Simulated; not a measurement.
# Rh3Pa, a composed functional: a self-consistent calculation at fixed positions

Program: an electronic-structure code (development build), plane waves with its own PAW datasets. The cell is disordered. It was generated, and needn't be a real material.

## Input

Lengths are in Å, energies in eV and positions fractional. Keys for the starting density, mixing and convergence are left out.

```yaml
crystal:
  lattice:
    - [4.039677, -0.220118, 0.374636]
    - [0.675771, 3.865837, 0.479679]
    - [-0.057227, -2.358776, 4.041143]
  atoms:
    - { symbol: Rh, position: [0.838584, 0.894415, 0.269559] }
    - { symbol: Rh, position: [0.845337, 0.260617, 0.940199] }
    - { symbol: Rh, position: [0.271428, 0.143859, 0.497866] }
    - { symbol: Pa, position: [0.410023, 0.783606, 0.862962] }
kpoints:
  mp_grid: { grid: [5, 5, 4], shift: [0.0, 0.0, 0.0] }
magnetization:
  spin_polarized: false
scf:
  occupations: { method: fermi_dirac, width: 0.0314 }
  lower_state_search: "off"
hamiltonian:
  pseudopotentials: { kind: paw }
  xc: { exchange: r2scan, correlation: pbe }
basis:
  ecutwfc: 500
```

## Result

- Free energy: -32899.0699 eV per cell, -8224.7675 eV per atom (its zero depends on the PAW datasets)
- Energy extrapolated to zero smearing: -32899.0661 eV per cell
- Valence electrons: 64
- k-points at the start of the run: 51
- Spin: not polarised

Electrons near each atom are the smooth valence density's integral over a sphere (radii in Å: Rh 1.40, Pa 1.40). The spheres may overlap, only waves up to 11 Å⁻¹ are summed, and the values aren't ionic charges.

| Atom | Electrons |
|---|---|
| Rh 1 | 17.02 |
| Rh 2 | 16.88 |
| Rh 3 | 17.05 |
| Pa 4 | 10.13 |

Long-wave Fourier components of the smooth valence density, as its integral over the cell times exp(-iG·r), in electrons:

| h k l | d, Å | Re | Im |
|---|---|---|---|
| 0 0 1 | 4.254 | 2.39 | -2.79 |
| 1 0 0 | 3.978 | 6.44 | 5.08 |
| 0 1 0 | 3.581 | 17.7 | -8.27 |
| 0 1 -1 | 3.541 | -15.8 | 10.2 |
| 1 0 1 | 3.167 | 11.8 | 10.0 |
| 1 1 0 | 2.938 | -0.41 | -5.55 |
| 1 1 -1 | 2.708 | 2.10 | -9.14 |
| 1 0 -1 | 2.700 | -2.95 | 20.4 |
| 1 -1 1 | 2.587 | -17.0 | -1.23 |
| 1 -1 0 | 2.451 | 4.65 | 3.27 |
| 0 1 1 | 2.314 | 0.17 | -6.37 |
| 0 1 -2 | 2.282 | -3.74 | -19.1 |
| 1 1 1 | 2.204 | 23.8 | 0.92 |
| 0 0 2 | 2.127 | 5.22 | 8.91 |

This state isn't known to be the ground state.
